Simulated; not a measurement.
# Sb2Pd2, a composed functional: a self-consistent calculation at fixed positions

Program: an electronic-structure code (development build), plane waves with its own PAW datasets. The cell is strained, with displaced atoms. It was generated, and needn't be a real material.

## Input

Lengths are in Å, energies in eV and positions fractional. Keys for the starting density, mixing and convergence are left out.

```yaml
crystal:
  lattice:
    - [1.978527, 3.463566, 0.091669]
    - [-1.783303, 3.350854, 0.123738]
    - [-0.043818, 0.169925, 5.433027]
  atoms:
    - { symbol: Sb, position: [0.326269, 0.319344, 0.222149] }
    - { symbol: Sb, position: [0.611671, 0.700192, 0.755933] }
    - { symbol: Pd, position: [0.010764, 0.983045, 0.014343] }
    - { symbol: Pd, position: [0.982813, 0.977512, 0.49919] }
kpoints:
  mp_grid: { grid: [5, 6, 4], shift: [0.5, 0.5, 0.0] }
magnetization:
  spin_polarized: false
scf:
  occupations: { method: fermi_dirac }
  lower_state_search: "off"
hamiltonian:
  pseudopotentials: { kind: paw }
  xc: { exchange: { rpbe: 0.6, b88: 0.4 }, correlation: vwn5 }
basis:
  ecutwfc: 420
```

## Result

- Free energy: -27185.0022 eV per cell, -6796.2506 eV per atom (its zero depends on the PAW datasets)
- Energy extrapolated to zero smearing: -27184.9800 eV per cell
- Valence electrons: 66
- k-points at the start of the run: 60
- Spin: not polarised

Electrons near each atom are the smooth valence density's integral over a sphere (radii in Å: Sb 1.40, Pd 1.40). The spheres may overlap, only waves up to 11 Å⁻¹ are summed, and the values aren't ionic charges.

| Atom | Electrons |
|---|---|
| Sb 1 | 13.54 |
| Sb 2 | 13.45 |
| Pd 3 | 18.03 |
| Pd 4 | 17.74 |

Long-wave Fourier components of the smooth valence density, as its integral over the cell times exp(-iG·r), in electrons:

| h k l | d, Å | Re | Im |
|---|---|---|---|
| 0 0 1 | 5.424 | 2.54 | -1.30 |
| 1 1 0 | 3.398 | 15.5 | 2.35 |
| 1 0 0 | 3.373 | 13.4 | -1.85 |
| 0 1 0 | 3.208 | 17.6 | 3.49 |
| 1 1 1 | 2.966 | 14.3 | -0.66 |
| 1 0 1 | 2.883 | -14.1 | -6.86 |
| 1 0 -1 | 2.847 | 12.1 | 0.60 |
| 0 1 1 | 2.819 | -16.2 | -1.57 |
| 1 1 -1 | 2.800 | -15.1 | -2.25 |
| 0 0 2 | 2.712 | 5.61 | -4.03 |
| 0 1 -1 | 2.707 | 14.2 | -1.21 |
| 1 1 2 | 2.189 | 25.0 | 3.31 |
| 1 0 2 | 2.128 | 21.2 | 0.77 |
| 0 1 2 | 2.120 | 18.0 | 0.80 |

This state isn't known to be the ground state.
